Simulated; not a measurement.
# SiCu3Lu6, r2SCAN: a self-consistent calculation at fixed positions

Program: an electronic-structure code (development build), plane waves with its own PAW datasets. The system is an isolated atom, molecule or cluster in a periodic box.

## Input

Lengths are in Å, energies in eV and positions fractional. Keys for the starting density, mixing and convergence are left out.

```yaml
crystal:
  lattice:
    - [14.160217, 0.0, 0.0]
    - [0.0, 14.160217, 0.0]
    - [0.0, 0.0, 14.160217]
  atoms:
    - { symbol: Si, position: [0.5, 0.5, 0.5] }
    - { symbol: Cu, position: [0.5, 0.338704005, 0.5], spin: 1 }
    - { symbol: Cu, position: [0.360299408, 0.580672195, 0.5], spin: 1 }
    - { symbol: Lu, position: [0.360313378, 0.419352002, 0.380933152] }
    - { symbol: Lu, position: [0.360313378, 0.419352002, 0.619066848] }
    - { symbol: Cu, position: [0.639700592, 0.580672195, 0.5], spin: 1 }
    - { symbol: Lu, position: [0.639714562, 0.419352002, 0.380933152] }
    - { symbol: Lu, position: [0.639714562, 0.419352002, 0.619066848] }
    - { symbol: Lu, position: [0.50001397, 0.661320192, 0.380933152] }
    - { symbol: Lu, position: [0.50001397, 0.661320192, 0.619066848] }
kpoints:
  mp_grid: { grid: [1, 1, 1], shift: [0.0, 0.0, 0.0] }
magnetization:
  spin_polarized: true
scf:
  occupations: { method: cold, width: 0.1952 }
hamiltonian:
  pseudopotentials: { kind: paw }
  xc: r2scan
total_charge: 1
basis:
  ecutwfc: 500
```

## Result

- Free energy: -108978.8241 eV per cell, -10897.8824 eV per atom (its zero depends on the PAW datasets)
- Energy extrapolated to zero smearing: -108978.8267 eV per cell
- Valence electrons: 210
- k-points at the start of the run: 1
- Spin: collinear

Electrons near each atom are the smooth valence density's integral over a sphere (radii in Å: Si 1.40, Cu 1.40, Lu 1.40). The spheres may overlap, only waves up to 11 Å⁻¹ are summed, and the values aren't ionic charges. The spin moments are the program's own, from other spheres that don't overlap.

| Atom | Electrons | Spin moment, μB |
|---|---|---|
| Si 1 | 3.76 | 0.21 |
| Cu 2 | 18.56 | 0.12 |
| Cu 3 | 18.56 | 0.12 |
| Lu 4 | 22.69 | 0.12 |
| Lu 5 | 22.69 | 0.12 |
| Cu 6 | 18.56 | 0.12 |
| Lu 7 | 22.69 | 0.12 |
| Lu 8 | 22.69 | 0.12 |
| Lu 9 | 22.69 | 0.12 |
| Lu 10 | 22.69 | 0.12 |

Long-wave Fourier components of the smooth valence density, as its integral over the cell times exp(-iG·r), in electrons:

| h k l | d, Å | Re | Im |
|---|---|---|---|
| 0 0 1 | 14.160 | -167 | 0.00 |
| 0 1 0 | 14.160 | -157 | -3.47 |
| 1 0 0 | 14.160 | -157 | 0.01 |
| 0 1 1 | 10.013 | 125 | 1.92 |
| 0 1 -1 | 10.013 | 125 | 1.92 |
| 1 0 1 | 10.013 | 126 | -0.01 |
| 1 0 -1 | 10.013 | 126 | -0.01 |
| 1 1 0 | 10.013 | 113 | -6.33 |
| 1 -1 0 | 10.013 | 113 | 6.31 |
| 1 1 1 | 8.175 | -90.0 | 3.50 |
| 1 1 -1 | 8.175 | -90.0 | 3.50 |
| 1 -1 1 | 8.175 | -90.0 | -3.48 |
| 1 -1 -1 | 8.175 | -90.0 | -3.48 |
| 0 0 2 | 7.080 | 68.9 | 0.00 |

This state isn't known to be the ground state.
